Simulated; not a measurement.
# H6Os2, a composed functional: a self-consistent calculation at fixed positions

Program: an electronic-structure code (development build), plane waves with its own PAW datasets. The cell is a crystal's, with a point defect. It was generated, and needn't be a real material.

## Input

Lengths are in Å, energies in eV and positions fractional. Keys for the starting density, mixing and convergence are left out.

```yaml
crystal:
  lattice:
    - [3.995221, -0.034547, -0.054309]
    - [-0.034547, 4.057795, 0.035161]
    - [-0.054309, 0.035161, 4.161692]
  atoms:
    - { symbol: H, position: [0.946094, 0.969395, 0.994738] }
    - { symbol: Os, position: [0.47422, 0.555319, 0.500577] }
    - { symbol: H, position: [0.245564, 0.014105, 0.510244] }
    - { symbol: H, position: [0.445469, 0.754876, 0.975008] }
    - { symbol: Os, position: [0.726591, 0.058263, 0.528026] }
    - { symbol: H, position: [0.561143, 0.254199, 0.028025] }
    - { symbol: H, position: [0.975456, 0.533954, 0.798891] }
    - { symbol: H, position: [0.996585, 0.528814, 0.215249] }
kpoints:
  mp_grid: { grid: [5, 5, 4], shift: [0.0, 0.0, 0.0] }
magnetization:
  spin_polarized: false
scf:
  occupations: { method: fermi_dirac }
  lower_state_search: "off"
hamiltonian:
  pseudopotentials: { kind: paw }
  xc: { exchange: rpw86, correlation: vwn5 }
total_charge: -1
basis:
  ecutwfc: 420
```

## Result

- Free energy: -23178.8819 eV per cell, -2897.3602 eV per atom (its zero depends on the PAW datasets)
- Energy extrapolated to zero smearing: -23178.8318 eV per cell
- Valence electrons: 39
- k-points at the start of the run: 51
- Spin: not polarised

Electrons near each atom are the smooth valence density's integral over a sphere (radii in Å: H 0.66, Os 1.40). The spheres may overlap, only waves up to 11 Å⁻¹ are summed, and the values aren't ionic charges.

| Atom | Electrons |
|---|---|
| H 1 | 0.60 |
| Os 2 | 15.27 |
| H 3 | 0.69 |
| H 4 | 0.59 |
| Os 5 | 15.30 |
| H 6 | 0.58 |
| H 7 | 0.59 |
| H 8 | 0.60 |

Long-wave Fourier components of the smooth valence density, as its integral over the cell times exp(-iG·r), in electrons:

| h k l | d, Å | Re | Im |
|---|---|---|---|
| 0 0 1 | 4.160 | -21.2 | 2.14 |
| 0 1 0 | 4.057 | -0.07 | 0.22 |
| 1 0 0 | 3.994 | -12.1 | 9.13 |
| 0 1 1 | 2.929 | 0.16 | 1.89 |
| 1 0 -1 | 2.920 | 11.3 | -6.02 |
| 0 1 -1 | 2.880 | -0.43 | -1.15 |
| 1 -1 0 | 2.870 | 2.31 | 10.9 |
| 1 0 1 | 2.844 | 8.09 | -6.38 |
| 1 1 0 | 2.822 | 9.89 | 6.54 |
| 1 -1 -1 | 2.397 | -1.70 | -8.16 |
| 1 1 -1 | 2.343 | -6.43 | -4.65 |
| 1 -1 1 | 2.329 | -3.78 | -8.80 |
| 1 1 1 | 2.328 | -8.15 | -3.99 |
| 0 0 2 | 2.080 | 11.7 | -1.89 |

This state isn't known to be the ground state.
